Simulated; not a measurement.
# C2Rh4B4Ce2, PBE: a self-consistent calculation at fixed positions

Program: an electronic-structure code (development build), plane waves with its own PAW datasets. The cell is strained, with displaced atoms. It was generated, and needn't be a real material.

## Input

Lengths are in Å, energies in eV and positions fractional. Keys for the starting density, mixing and convergence are left out.

```yaml
crystal:
  lattice:
    - [0.122828, 7.672012, -0.064414]
    - [3.87014, 0.061414, -0.023811]
    - [1.997302, 1.991351, -4.967123]
  atoms:
    - { symbol: C, position: [0.998106, 0.98292, 0.005708] }
    - { symbol: C, position: [0.49232, 0.999288, 0.999384] }
    - { symbol: Rh, position: [0.375437, 0.24802, 0.501568] }
    - { symbol: Rh, position: [0.871186, 0.258479, 0.501815] }
    - { symbol: Rh, position: [0.128755, 0.74814, 0.502419] }
    - { symbol: Rh, position: [0.627723, 0.749073, 0.502293] }
    - { symbol: B, position: [0.077511, 0.14991, 0.703668] }
    - { symbol: B, position: [0.575732, 0.137849, 0.704633] }
    - { symbol: B, position: [0.423253, 0.852182, 0.293139] }
    - { symbol: B, position: [0.924365, 0.850744, 0.29193] }
    - { symbol: Ce, position: [0.25199, 0.503278, 0.995539] }
    - { symbol: Ce, position: [0.750981, 0.518103, 0.992456] }
kpoints:
  mp_grid: { grid: [3, 5, 4], shift: [0.0, 0.0, 0.0] }
magnetization:
  spin_polarized: false
scf:
  occupations: { method: fermi_dirac }
  lower_state_search: "off"
hamiltonian:
  pseudopotentials: { kind: paw }
  xc: pbe
basis:
  ecutwfc: 420
```

## Result

- Free energy: -39895.3742 eV per cell, -3324.6145 eV per atom (its zero depends on the PAW datasets)
- Energy extrapolated to zero smearing: -39895.2446 eV per cell
- Valence electrons: 112
- k-points at the start of the run: 31
- Spin: not polarised

Electrons near each atom are the smooth valence density's integral over a sphere (radii in Å: C 1.06, Rh 1.40, B 1.15, Ce 1.40). The spheres may overlap, only waves up to 11 Å⁻¹ are summed, and the values aren't ionic charges.

| Atom | Electrons |
|---|---|
| C 1 | 4.28 |
| C 2 | 4.28 |
| Rh 3 | 16.72 |
| Rh 4 | 16.71 |
| Rh 5 | 16.71 |
| Rh 6 | 16.72 |
| B 7 | 3.50 |
| B 8 | 3.60 |
| B 9 | 3.56 |
| B 10 | 3.64 |
| Ce 11 | 9.37 |
| Ce 12 | 9.35 |

Long-wave Fourier components of the smooth valence density, as its integral over the cell times exp(-iG·r), in electrons:

| h k l | d, Å | Re | Im |
|---|---|---|---|
| 1 0 0 | 7.109 | -0.43 | 0.04 |
| 1 0 1 | 5.037 | 0.13 | -0.46 |
| 0 0 1 | 4.938 | -36.4 | 1.21 |
| 0 1 1 | 3.617 | -1.48 | 0.67 |
| 2 0 1 | 3.595 | -0.20 | 0.02 |
| 0 1 0 | 3.587 | -2.66 | 1.22 |
| 2 0 0 | 3.554 | -3.68 | 0.57 |
| 1 0 -1 | 3.488 | 0.37 | -0.15 |
| 1 1 1 | 3.456 | 0.02 | 0.33 |
| 1 -1 0 | 3.359 | -0.36 | -0.96 |
| 1 1 0 | 3.066 | -0.86 | -0.11 |
| 1 -1 -1 | 3.033 | 1.28 | 0.44 |
| 2 1 1 | 2.767 | -22.7 | 1.32 |
| 2 -1 0 | 2.681 | -22.4 | 0.44 |

This state isn't known to be the ground state.
